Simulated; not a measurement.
# FeO3Ba, r2SCAN +U: a self-consistent calculation at fixed positions

Program: an electronic-structure code (development build), plane waves with its own PAW datasets. The cell is strained, with displaced atoms. It was generated, and needn't be a real material.

## Input

Lengths are in Å, energies in eV and positions fractional. Keys for the starting density, mixing and convergence are left out.

```yaml
crystal:
  lattice:
    - [4.078056, -0.019238, -0.001268]
    - [-0.019238, 4.076614, 0.014]
    - [-0.001268, 0.014, 4.058142]
  atoms:
    - { symbol: Fe, position: [0.47667, 0.553153, 0.46284] }
    - { symbol: O, position: [0.527361, 0.45488, 0.980922] }
    - { symbol: O, position: [0.963553, 0.456888, 0.508328] }
    - { symbol: O, position: [0.526274, 0.031765, 0.467284] }
    - { symbol: Ba, position: [0.024262, 0.009075, 0.023693] }
kpoints:
  mp_grid: { grid: [5, 5, 5], shift: [0.0, 0.0, 0.5] }
magnetization:
  spin_polarized: true
scf:
  occupations: { method: fermi_dirac, width: 0.1211 }
hamiltonian:
  pseudopotentials: { kind: paw }
  xc: r2scan
  hubbard:
    projectors: all-electron-ortho-atomic
    sites: [{ species: Fe, l: d, u_eff: 1.17 }]
basis:
  ecutwfc: 500
```

## Result

- Free energy: -12157.3220 eV per cell, -2431.4644 eV per atom (its zero depends on the PAW datasets)
- Energy extrapolated to zero smearing: -12157.2861 eV per cell
- Valence electrons: 44
- k-points at the start of the run: 63
- Spin: collinear
- Total spin moment of the cell: about 4.1 μB

Electrons near each atom are the smooth valence density's integral over a sphere (radii in Å: Fe 1.40, O 0.95, Ba 1.40). The spheres may overlap, only waves up to 11 Å⁻¹ are summed, and the values aren't ionic charges. The spin moments are the program's own, from other spheres that don't overlap.

| Atom | Electrons | Spin moment, μB |
|---|---|---|
| Fe 1 | 15.53 | 3.55 |
| O 2 | 5.60 | 0.06 |
| O 3 | 5.60 | 0.04 |
| O 4 | 5.62 | 0.10 |
| Ba 5 | 7.41 | 0.00 |

Eigenvalues of the Hubbard occupation matrices (spin up; spin down):

- Fe 1 3d: 0.91 0.92 0.99 0.99 1.00; 0.15 0.17 0.19 0.28 0.29

Long-wave Fourier components of the smooth valence density, as its integral over the cell times exp(-iG·r), in electrons:

| h k l | d, Å | Re | Im |
|---|---|---|---|
| 1 0 0 | 4.078 | -12.5 | 0.26 |
| 0 1 0 | 4.076 | -11.6 | 0.01 |
| 0 0 1 | 4.058 | -12.2 | -3.91 |
| 1 -1 0 | 2.897 | 8.00 | 2.86 |
| 0 1 1 | 2.886 | 9.78 | -2.56 |
| 1 0 -1 | 2.877 | 9.64 | -2.50 |
| 1 0 1 | 2.876 | 8.76 | 2.75 |
| 1 1 0 | 2.869 | 10.1 | -2.75 |
| 0 1 -1 | 2.866 | 8.05 | -3.18 |
| 1 -1 -1 | 2.364 | 3.06 | -4.87 |
| 1 -1 1 | 2.352 | 5.31 | -7.43 |
| 1 1 1 | 2.348 | 2.75 | 0.76 |
| 1 1 -1 | 2.338 | 3.05 | 3.72 |
| 2 0 0 | 2.039 | 17.7 | 1.52 |

This state isn't known to be the ground state.
